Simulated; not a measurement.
# Mg2In2, RPBE: a self-consistent calculation at fixed positions

Program: an electronic-structure code (development build), plane waves with its own PAW datasets. The cell is a known structure type with other elements put in, at an estimated volume, with no exact symmetry. It was generated, and needn't be a real material.

## Input

Lengths are in Å, energies in eV and positions fractional. Keys for the starting density, mixing and convergence are left out.

```yaml
crystal:
  lattice:
    - [4.52658812, -0.00926507, 0.13371303]
    - [-0.00926507, 4.75015582, 0.07299494]
    - [0.12822421, 0.06999821, 4.38716556]
  atoms:
    - { symbol: Mg, position: [0.894194, 0.500677, 0.467051] }
    - { symbol: Mg, position: [0.585585, 0.992962, 0.523078] }
    - { symbol: In, position: [0.015109, 0.994082, 0.075045] }
    - { symbol: In, position: [0.602285, 0.423294, 0.014096] }
kpoints:
  mp_grid: { grid: [4, 4, 4], shift: [0.5, 0.5, 0.5] }
magnetization:
  spin_polarized: false
scf:
  occupations: { method: fermi_dirac, width: 0.0185 }
  lower_state_search: "off"
hamiltonian:
  pseudopotentials: { kind: paw }
  xc: rpbe
basis:
  ecutwfc: 420
```

## Result

- Free energy: -15064.3106 eV per cell, -3766.0776 eV per atom (its zero depends on the PAW datasets)
- Energy extrapolated to zero smearing: -15064.3090 eV per cell
- Valence electrons: 46
- k-points at the start of the run: 32
- Spin: not polarised

Electrons near each atom are the smooth valence density's integral over a sphere (radii in Å: Mg 1.40, In 1.40). The spheres may overlap, only waves up to 11 Å⁻¹ are summed, and the values aren't ionic charges.

| Atom | Electrons |
|---|---|
| Mg 1 | 9.12 |
| Mg 2 | 8.96 |
| In 3 | 11.51 |
| In 4 | 11.61 |

Long-wave Fourier components of the smooth valence density, as the integral over the cell of the density times exp(-iG·r), in electrons:

| h k l | d, Å | Re | Im |
|---|---|---|---|
| 0 1 0 | 4.748 | 1.13 | -3.96 |
| 1 0 0 | 4.521 | 1.33 | 14.4 |
| 0 0 1 | 4.380 | 2.37 | -5.83 |
| 1 -1 0 | 3.283 | -0.26 | -8.99 |
| 0 1 1 | 3.271 | -0.24 | -4.30 |
| 1 1 0 | 3.265 | 3.98 | -2.80 |
| 1 0 1 | 3.242 | 1.81 | -9.22 |
| 0 1 -1 | 3.170 | 0.20 | -3.26 |
| 1 0 -1 | 3.057 | 0.78 | 0.91 |
| 1 1 1 | 2.702 | 22.2 | -4.02 |
| 1 -1 1 | 2.654 | 17.0 | -9.32 |
| 1 -1 -1 | 2.601 | 21.3 | -3.28 |
| 1 1 -1 | 2.541 | 24.1 | 2.70 |
| 0 2 0 | 2.374 | 21.8 | 5.79 |

This state isn't known to be the ground state.
